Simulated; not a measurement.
# In4Au2Ca2, r2SCAN: a self-consistent calculation at fixed positions

Program: an electronic-structure code (development build), plane waves with its own PAW datasets. The cell is strained, with displaced atoms. It was generated, and needn't be a real material.

## Input

Lengths are in Å, energies in eV and positions fractional. Keys for the starting density, mixing and convergence are left out.

```yaml
crystal:
  lattice:
    - [4.712198, 0.00024, 0.003139]
    - [2.355817, -5.523388, 0.017373]
    - [-0.005225, 0.02234, -7.822591]
  atoms:
    - { symbol: In, position: [0.343379, 0.265462, 0.952438] }
    - { symbol: In, position: [0.688582, 0.650943, 0.444096] }
    - { symbol: In, position: [0.650032, 0.742348, 0.039346] }
    - { symbol: In, position: [0.323783, 0.273679, 0.53491] }
    - { symbol: Au, position: [0.806497, 0.441958, 0.787949] }
    - { symbol: Au, position: [0.267777, 0.54527, 0.25627] }
    - { symbol: Ca, position: [0.068019, 0.880225, 0.757459] }
    - { symbol: Ca, position: [0.9848, 0.132732, 0.253739] }
kpoints:
  mp_grid: { grid: [4, 3, 3], shift: [0.0, 0.0, 0.5] }
magnetization:
  spin_polarized: false
scf:
  occupations: { method: fermi_dirac }
  lower_state_search: "off"
hamiltonian:
  pseudopotentials: { kind: paw }
  xc: r2scan
basis:
  ecutwfc: 500
```

## Result

- Free energy: -52421.6548 eV per cell, -6552.7068 eV per atom (its zero depends on the PAW datasets)
- Energy extrapolated to zero smearing: -52421.6134 eV per cell
- Valence electrons: 110
- k-points at the start of the run: 19
- Spin: not polarised

Electrons near each atom are the smooth valence density's integral over a sphere (radii in Å: In 1.40, Au 1.40, Ca 1.40). The spheres may overlap, only waves up to 11 Å⁻¹ are summed, and the values aren't ionic charges.

| Atom | Electrons |
|---|---|
| In 1 | 11.50 |
| In 2 | 11.45 |
| In 3 | 11.51 |
| In 4 | 11.47 |
| Au 5 | 17.95 |
| Au 6 | 17.92 |
| Ca 7 | 8.34 |
| Ca 8 | 8.38 |

Long-wave Fourier components of the smooth valence density, as its integral over the cell times exp(-iG·r), in electrons:

| h k l | d, Å | Re | Im |
|---|---|---|---|
| 0 0 1 | 7.822 | 3.81 | -1.41 |
| 0 1 0 | 5.523 | -29.3 | -3.59 |
| 0 1 -1 | 4.524 | -6.61 | -1.62 |
| 0 1 1 | 4.500 | 12.3 | 3.80 |
| 1 0 0 | 4.335 | -2.11 | -3.03 |
| 1 1 0 | 4.334 | -10.5 | -6.30 |
| 0 0 2 | 3.911 | -9.11 | 11.5 |
| 1 1 -1 | 3.797 | -14.9 | 2.69 |
| 1 0 1 | 3.793 | -16.1 | 9.22 |
| 1 0 -1 | 3.790 | 13.2 | -2.38 |
| 1 1 1 | 3.786 | 11.3 | -5.66 |
| 0 1 -2 | 3.201 | 6.12 | 7.53 |
| 0 1 2 | 3.183 | 10.7 | -9.35 |
| 1 1 -2 | 2.909 | -37.2 | -0.20 |

This state isn't known to be the ground state.
